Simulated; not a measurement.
# LuSb, PBEsol +U: a self-consistent calculation at fixed positions

Program: an electronic-structure code (development build), plane waves with its own PAW datasets. The cell is a known structure type with other elements put in, at an estimated volume. It was generated, and needn't be a real material.

## Input

Lengths are in Å, energies in eV and positions fractional. Keys for the starting density, mixing and convergence are left out.

```yaml
crystal:
  lattice:
    - [3.722061, 0.0, 0.0]
    - [0.0, 3.722061, 0.0]
    - [0.0, 0.0, 3.722061]
  atoms:
    - { symbol: Lu, position: [0.5, 0.5, 0.5] }
    - { symbol: Sb, position: [0.0, 0.0, 0.0] }
kpoints:
  mp_grid: { grid: [5, 5, 5], shift: [0.0, 0.0, 0.0] }
magnetization:
  spin_polarized: false
scf:
  occupations: { method: fermi_dirac }
  lower_state_search: "off"
hamiltonian:
  pseudopotentials: { kind: paw }
  xc: pbesol
  hubbard:
    projectors: all-electron-ortho-atomic
    sites: [{ species: Lu, l: f, u_eff: 4.34 }]
basis:
  ecutwfc: 420
```

## Result

- Free energy: -21020.9446 eV per cell, -10510.4723 eV per atom (its zero depends on the PAW datasets)
- Energy extrapolated to zero smearing: -21020.9038 eV per cell
- Valence electrons: 40
- k-points at the start of the run: 10
- Spin: not polarised

Electrons near each atom are the smooth valence density's integral over a sphere (radii in Å: Lu 1.40, Sb 1.40). The spheres may overlap, only waves up to 11 Å⁻¹ are summed, and the values aren't ionic charges.

| Atom | Electrons |
|---|---|
| Lu 1 | 22.85 |
| Sb 2 | 13.23 |

Eigenvalues of the Hubbard occupation matrices (for one spin):

- Lu 1 4f: 1.00 1.00 1.00 1.00 1.00 1.00 1.00

Long-wave Fourier components of the smooth valence density, as its integral over the cell times exp(-iG·r), in electrons:

| h k l | d, Å | Re | Im |
|---|---|---|---|
| 0 0 1 | 3.722 | -8.67 | 0.00 |
| 0 1 0 | 3.722 | -8.67 | 0.00 |
| 1 0 0 | 3.722 | -8.67 | 0.00 |
| 0 1 1 | 2.632 | 23.7 | 0.00 |
| 0 1 -1 | 2.632 | 23.7 | 0.00 |
| 1 0 1 | 2.632 | 23.7 | 0.00 |
| 1 0 -1 | 2.632 | 23.7 | 0.00 |
| 1 1 0 | 2.632 | 23.7 | 0.00 |
| 1 -1 0 | 2.632 | 23.7 | 0.00 |
| 1 1 1 | 2.149 | -7.19 | 0.00 |
| 1 1 -1 | 2.149 | -7.19 | 0.00 |
| 1 -1 1 | 2.149 | -7.19 | 0.00 |
| 1 -1 -1 | 2.149 | -7.19 | 0.00 |
| 0 0 2 | 1.861 | 16.9 | 0.00 |

This state isn't known to be the ground state.
